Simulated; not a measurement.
# TiCoSn, PBE: a self-consistent calculation at fixed positions

Program: an electronic-structure code (development build), plane waves with its own PAW datasets. The cell matches entry 1540334 of the Crystallography Open Database, at 1.035 times its volume per atom.

## Input

Lengths are in Å, energies in eV and positions fractional. Keys for the starting density, mixing and convergence are left out.

```yaml
crystal:
  lattice:
    - [0.0, 3.038861, 3.038861]
    - [3.038861, 0.0, 3.038861]
    - [3.038861, 3.038861, 0.0]
  atoms:
    - { symbol: Ti, position: [0.25, 0.25, 0.25] }
    - { symbol: Co, position: [0.0, 0.0, 0.0] }
    - { symbol: Sn, position: [0.5, 0.5, 0.5] }
kpoints:
  mp_grid: { grid: [5, 5, 5], shift: [0.0, 0.0, 0.0] }
magnetization:
  spin_polarized: false
scf:
  occupations: { method: fermi_dirac }
  lower_state_search: "off"
hamiltonian:
  pseudopotentials: { kind: paw }
  xc: pbe
basis:
  ecutwfc: 420
```

## Result

- Free energy: -13649.1240 eV per cell, -4549.7080 eV per atom (its zero depends on the PAW datasets)
- Energy extrapolated to zero smearing: -13649.0741 eV per cell
- Valence electrons: 43
- k-points at the start of the run: 10
- Spin: not polarised

Electrons near each atom are the smooth valence density's integral over a sphere (radii in Å: Ti 1.40, Co 1.39, Sn 1.40). The spheres may overlap, only waves up to 11 Å⁻¹ are summed, and the values aren't ionic charges.

| Atom | Electrons |
|---|---|
| Ti 1 | 11.16 |
| Co 2 | 16.46 |
| Sn 3 | 12.48 |

Long-wave Fourier components of the smooth valence density, as its integral over the cell times exp(-iG·r), in electrons:

| h k l | d, Å | Re | Im |
|---|---|---|---|
| 0 0 1 | 3.509 | 4.32 | -8.12 |
| 0 1 0 | 3.509 | 4.32 | -8.12 |
| 1 0 0 | 3.509 | 4.32 | -8.12 |
| 1 1 1 | 3.509 | 4.32 | 8.12 |
| 0 1 1 | 3.039 | 13.5 | 0.00 |
| 1 0 1 | 3.039 | 13.5 | 0.00 |
| 1 1 0 | 3.039 | 13.5 | 0.00 |
| 0 1 -1 | 2.149 | 21.1 | 0.00 |
| 1 0 -1 | 2.149 | 21.1 | 0.00 |
| 1 1 2 | 2.149 | 21.1 | 0.00 |
| 1 -1 0 | 2.149 | 21.1 | 0.00 |
| 1 2 1 | 2.149 | 21.1 | 0.00 |
| 2 1 1 | 2.149 | 21.1 | 0.00 |
| 0 1 2 | 1.833 | 4.23 | 4.23 |

This state isn't known to be the ground state.
